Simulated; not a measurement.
# Cs2IrC2, r2SCAN with spin-orbit coupling: a self-consistent calculation at fixed positions

Program: an electronic-structure code (development build), plane waves with its own PAW datasets. The cell is a known structure type with other elements put in, then strained and with its atoms displaced. It was generated, and needn't be a real material.

## Input

Lengths are in Å, energies in eV and positions fractional. Keys for the starting density, mixing and convergence are left out.

```yaml
crystal:
  lattice:
    - [2.739896, 5.100331, 0.216331]
    - [-2.838999, 5.157548, 0.237836]
    - [-0.020258, 0.247013, 5.339123]
  atoms:
    - { symbol: Cs, position: [0.335227, 0.335057, 0.27686] }
    - { symbol: Cs, position: [0.671127, 0.661782, 0.726937] }
    - { symbol: Ir, position: [0.001612, 0.995968, 0.002364], spin: 1, spin_axis: [-0.43755, 0.20863, -0.87466] }
    - { symbol: C, position: [0.001311, 0.999141, 0.380761] }
    - { symbol: C, position: [0.998782, 6.8e-05, 0.621402] }
kpoints:
  mp_grid: { grid: [4, 4, 4], shift: [0.0, 0.0, 0.0] }
magnetization:
  noncollinear: true
  spin_orbit: true
scf:
  occupations: { method: gaussian, width: 0.0145 }
hamiltonian:
  pseudopotentials: { kind: paw_fr }
  xc: r2scan
basis:
  ecutwfc: 500
```

## Result

- Free energy: -23772.4214 eV per cell, -4754.4843 eV per atom (its zero depends on the PAW datasets)
- Energy extrapolated to zero smearing: -23772.4214 eV per cell
- Valence electrons: 43
- k-points at the start of the run: 64
- Spin: spinor wavefunctions, with every site's spin moment under 0.01 μB

Electrons near each atom are the smooth valence density's integral over a sphere (radii in Å: Cs 1.40, Ir 1.40, C 1.06). The spheres may overlap, only waves up to 11 Å⁻¹ are summed, and the values aren't ionic charges.

| Atom | Electrons |
|---|---|
| Cs 1 | 6.69 |
| Cs 2 | 6.69 |
| Ir 3 | 16.02 |
| C 4 | 4.23 |
| C 5 | 4.22 |

Long-wave Fourier components of the smooth valence density, as its integral over the cell times exp(-iG·r), in electrons:

| h k l | d, Å | Re | Im |
|---|---|---|---|
| 0 0 1 | 5.323 | 7.54 | -0.16 |
| 1 1 0 | 5.112 | 15.1 | 0.29 |
| 0 1 0 | 4.937 | 14.7 | 0.31 |
| 1 0 0 | 4.857 | 14.9 | -0.03 |
| 1 1 1 | 3.865 | 16.5 | -0.16 |
| 0 1 1 | 3.712 | 1.29 | 0.15 |
| 1 0 1 | 3.657 | 1.13 | -0.06 |
| 0 1 -1 | 3.534 | 14.9 | 0.59 |
| 1 1 -1 | 3.531 | 1.30 | 0.29 |
| 1 0 -1 | 3.523 | 15.0 | -0.03 |
| 1 2 0 | 2.934 | 19.7 | 0.41 |
| 2 1 0 | 2.884 | 19.2 | -0.11 |
| 1 -1 0 | 2.789 | 18.3 | -0.48 |
| 1 2 1 | 2.662 | 4.90 | 0.23 |

This state isn't known to be the ground state.
